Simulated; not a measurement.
# Sr2V3Cl2O4, a composed functional: a self-consistent calculation at fixed positions

Program: an electronic-structure code (development build), plane waves with its own PAW datasets. The cell is a known structure type with other elements put in, at an estimated volume. It was generated, and needn't be a real material.

## Input

Lengths are in Å, energies in eV and positions fractional. Keys for the starting density, mixing and convergence are left out.

```yaml
crystal:
  lattice:
    - [0.0, 5.46054526, 0.0]
    - [5.46054526, 0.0, 0.0]
    - [2.73027213, 2.73027213, -6.29382342]
  atoms:
    - { symbol: Sr, position: [0.362, 0.362, 0.276] }
    - { symbol: Sr, position: [0.638, 0.638, 0.724] }
    - { symbol: V, position: [0.5, 0.0, 0.0] }
    - { symbol: V, position: [0.0, 0.5, 0.0] }
    - { symbol: V, position: [0.0, 0.0, 0.0] }
    - { symbol: Cl, position: [0.75, 0.25, 0.5] }
    - { symbol: Cl, position: [0.25, 0.75, 0.5] }
    - { symbol: O, position: [0.25, 0.25, 0.0] }
    - { symbol: O, position: [0.25, 0.75, 0.0] }
    - { symbol: O, position: [0.75, 0.75, 0.0] }
    - { symbol: O, position: [0.75, 0.25, 0.0] }
kpoints:
  mp_grid: { grid: [4, 4, 3], shift: [0.0, 0.0, 0.0] }
magnetization:
  spin_polarized: false
scf:
  occupations: { method: gaussian, width: 0.2841 }
  lower_state_search: "off"
hamiltonian:
  pseudopotentials: { kind: paw }
  xc:
    exchange: { pbe: { weight: 1.0, kappa: 0.587, mu: 0.1248 } }
    correlation: { pbe: { weight: 1.0, beta: 0.0458 } }
basis:
  ecutwfc: 420
```

## Result

- Free energy: -20011.1677 eV per cell, -1819.1971 eV per atom (its zero depends on the PAW datasets)
- Energy extrapolated to zero smearing: -20011.0083 eV per cell
- Valence electrons: 97
- k-points at the start of the run: 17
- Spin: not polarised

Electrons near each atom are the smooth valence density's integral over a sphere (radii in Å: Sr 1.40, V 1.40, Cl 1.28, O 0.95). The spheres may overlap, only waves up to 11 Å⁻¹ are summed, and the values aren't ionic charges.

| Atom | Electrons |
|---|---|
| Sr 1 | 8.07 |
| Sr 2 | 8.07 |
| V 3 | 13.04 |
| V 4 | 13.04 |
| V 5 | 13.04 |
| Cl 6 | 6.18 |
| Cl 7 | 6.18 |
| O 8 | 5.77 |
| O 9 | 5.77 |
| O 10 | 5.77 |
| O 11 | 5.77 |

Long-wave Fourier components of the smooth valence density, as its integral over the cell times exp(-iG·r), in electrons:

| h k l | d, Å | Re | Im |
|---|---|---|---|
| 0 0 1 | 6.294 | 42.5 | 0.00 |
| 0 1 0 | 5.010 | 1.54 | 0.00 |
| 0 1 1 | 5.010 | 1.54 | 0.00 |
| 1 0 0 | 5.010 | 1.54 | 0.00 |
| 1 0 1 | 5.010 | 1.54 | 0.00 |
| 1 1 1 | 3.861 | -7.12 | 0.00 |
| 1 -1 0 | 3.861 | -7.12 | 0.00 |
| 0 1 2 | 3.327 | 17.7 | 0.00 |
| 0 1 -1 | 3.327 | 17.7 | 0.00 |
| 1 0 2 | 3.327 | 17.7 | 0.00 |
| 1 0 -1 | 3.327 | 17.7 | 0.00 |
| 1 1 2 | 3.291 | -2.56 | 0.00 |
| 1 -1 1 | 3.291 | -2.56 | 0.00 |
| 1 1 0 | 3.291 | -2.56 | 0.00 |

This state isn't known to be the ground state.
